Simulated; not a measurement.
# Gd3Cd7Hg2, a composed functional: a self-consistent calculation at fixed positions

Program: an electronic-structure code (development build), plane waves with its own PAW datasets. The cell is a known structure type with other elements put in, at an estimated volume. It was generated, and needn't be a real material.

## Input

Lengths are in Å, energies in eV and positions fractional. Keys for the starting density, mixing and convergence are left out.

```yaml
crystal:
  lattice:
    - [3.128575, 5.41885, 0.0]
    - [-3.128575, 5.41885, 0.0]
    - [0.0, -3.612563, 9.88456]
  atoms:
    - { symbol: Gd, position: [0.0, 0.0, 0.0] }
    - { symbol: Gd, position: [0.1419, 0.1419, 0.4257] }
    - { symbol: Gd, position: [0.8581, 0.8581, 0.5743] }
    - { symbol: Cd, position: [0.5859, 0.0798, 0.2516] }
    - { symbol: Cd, position: [0.5859, 0.5859, 0.2516] }
    - { symbol: Cd, position: [0.0798, 0.5859, 0.2516] }
    - { symbol: Cd, position: [0.4141, 0.9202, 0.7484] }
    - { symbol: Cd, position: [0.9202, 0.4141, 0.7484] }
    - { symbol: Cd, position: [0.4141, 0.4141, 0.7484] }
    - { symbol: Cd, position: [0.5, 0.5, 0.5] }
    - { symbol: Hg, position: [0.3357, 0.3357, 0.0071] }
    - { symbol: Hg, position: [0.6643, 0.6643, 0.9929] }
kpoints:
  mp_grid: { grid: [4, 4, 2], shift: [0.5, 0.5, 0.5] }
magnetization:
  spin_polarized: false
scf:
  occupations: { method: fermi_dirac }
  lower_state_search: "off"
hamiltonian:
  pseudopotentials: { kind: paw }
  xc: { exchange: slater, correlation: lda }
basis:
  ecutwfc: 420
```

## Result

- Free energy: -111232.6534 eV per cell, -9269.3878 eV per atom (its zero depends on the PAW datasets)
- Energy extrapolated to zero smearing: -111231.2225 eV per cell
- Valence electrons: 234
- k-points at the start of the run: 10
- Spin: not polarised

Electrons near each atom are the smooth valence density's integral over a sphere (radii in Å: Gd 1.40, Cd 1.40, Hg 1.40). The spheres may overlap, only waves up to 11 Å⁻¹ are summed, and the values aren't ionic charges.

| Atom | Electrons |
|---|---|
| Gd 1 | 15.70 |
| Gd 2 | 15.74 |
| Gd 3 | 15.74 |
| Cd 4 | 18.71 |
| Cd 5 | 18.71 |
| Cd 6 | 18.71 |
| Cd 7 | 18.71 |
| Cd 8 | 18.71 |
| Cd 9 | 18.71 |
| Cd 10 | 18.72 |
| Hg 11 | 18.56 |
| Hg 12 | 18.56 |

Long-wave Fourier components of the smooth valence density, as its integral over the cell times exp(-iG·r), in electrons:

| h k l | d, Å | Re | Im |
|---|---|---|---|
| 0 0 1 | 9.885 | 4.47 | 0.00 |
| 1 0 0 | 5.331 | -31.0 | 0.00 |
| 0 1 0 | 5.331 | -31.0 | 0.00 |
| 1 1 -1 | 5.331 | -31.0 | 0.00 |
| 1 1 0 | 5.090 | -8.95 | 0.00 |
| 0 1 -1 | 5.090 | -8.95 | 0.00 |
| 1 0 -1 | 5.090 | -8.95 | 0.00 |
| 0 0 2 | 4.942 | -20.9 | 0.00 |
| 1 0 1 | 4.375 | 6.02 | 0.00 |
| 0 1 1 | 4.375 | 6.02 | 0.00 |
| 1 1 -2 | 4.375 | 6.02 | 0.00 |
| 0 1 -2 | 4.000 | 4.18 | 0.00 |
| 1 0 -2 | 4.000 | 4.18 | 0.00 |
| 1 1 1 | 4.000 | 4.17 | 0.00 |

This state isn't known to be the ground state.
